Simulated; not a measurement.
# Zr3CaCu2S8, a composed functional: a self-consistent calculation at fixed positions

Program: an electronic-structure code (development build), plane waves with its own PAW datasets. The cell is a crystal's, with a point defect. It was generated, and needn't be a real material.

## Input

Lengths are in Å, energies in eV and positions fractional. Keys for the starting density, mixing and convergence are left out.

```yaml
crystal:
  lattice:
    - [0.017346, 5.371081, 5.060921]
    - [5.318664, -0.096551, 5.174818]
    - [5.200824, 5.367137, 0.021289]
  atoms:
    - { symbol: Zr, position: [0.620124, 0.624774, 0.634324] }
    - { symbol: Ca, position: [0.109221, 0.621618, 0.638545] }
    - { symbol: Zr, position: [0.627816, 0.625717, 0.122411] }
    - { symbol: Zr, position: [0.624623, 0.12839, 0.619398] }
    - { symbol: Cu, position: [0.007449, 0.998225, 0.996261] }
    - { symbol: Cu, position: [0.236067, 0.25288, 0.254403] }
    - { symbol: S, position: [0.367381, 0.383583, 0.377384] }
    - { symbol: S, position: [0.376435, 0.873819, 0.875981] }
    - { symbol: S, position: [0.366009, 0.378882, 0.882395] }
    - { symbol: S, position: [0.86799, 0.373258, 0.877419] }
    - { symbol: S, position: [0.88619, 0.372091, 0.36457] }
    - { symbol: S, position: [0.876184, 0.869677, 0.876642] }
    - { symbol: S, position: [0.380636, 0.873967, 0.374586] }
    - { symbol: S, position: [0.873532, 0.872841, 0.374959] }
kpoints:
  mp_grid: { grid: [3, 3, 3], shift: [0.0, 0.5, 0.5] }
magnetization:
  spin_polarized: false
scf:
  occupations: { method: fermi_dirac }
  lower_state_search: "off"
hamiltonian:
  pseudopotentials: { kind: paw }
  xc: { exchange: r2scan, correlation: pbesol }
total_charge: 2
basis:
  ecutwfc: 500
```

## Result

- Free energy: -35008.2608 eV per cell, -2500.5901 eV per atom (its zero depends on the PAW datasets)
- Energy extrapolated to zero smearing: -35008.1295 eV per cell
- Valence electrons: 130
- k-points at the start of the run: 14
- Spin: not polarised

Electrons near each atom are the smooth valence density's integral over a sphere (radii in Å: Zr 1.40, Ca 1.40, Cu 1.40, S 1.32). The spheres may overlap, only waves up to 11 Å⁻¹ are summed, and the values aren't ionic charges.

| Atom | Electrons |
|---|---|
| Zr 1 | 9.73 |
| Ca 2 | 8.71 |
| Zr 3 | 9.76 |
| Zr 4 | 9.66 |
| Cu 5 | 18.56 |
| Cu 6 | 18.67 |
| S 7 | 5.38 |
| S 8 | 5.47 |
| S 9 | 5.41 |
| S 10 | 5.41 |
| S 11 | 5.49 |
| S 12 | 5.41 |
| S 13 | 5.33 |
| S 14 | 5.41 |

Long-wave Fourier components of the smooth valence density, as its integral over the cell times exp(-iG·r), in electrons:

| h k l | d, Å | Re | Im |
|---|---|---|---|
| 0 1 0 | 6.194 | 3.89 | -4.49 |
| 1 1 1 | 6.048 | 4.80 | 4.39 |
| 1 0 0 | 6.013 | 5.40 | -3.67 |
| 0 0 1 | 6.010 | 5.70 | -4.24 |
| 1 0 1 | 5.416 | -0.04 | -2.39 |
| 0 1 1 | 5.249 | -1.68 | 2.32 |
| 1 1 0 | 5.105 | -1.13 | -2.75 |
| 1 -1 0 | 3.805 | 32.0 | 1.10 |
| 0 1 -1 | 3.747 | 30.8 | 1.33 |
| 1 1 2 | 3.735 | 30.8 | 1.49 |
| 1 2 1 | 3.708 | 30.8 | 0.97 |
| 2 1 1 | 3.683 | 31.6 | 0.64 |
| 1 0 -1 | 3.613 | 31.4 | 0.54 |
| 1 -1 1 | 3.280 | 25.7 | -24.3 |

This state isn't known to be the ground state.
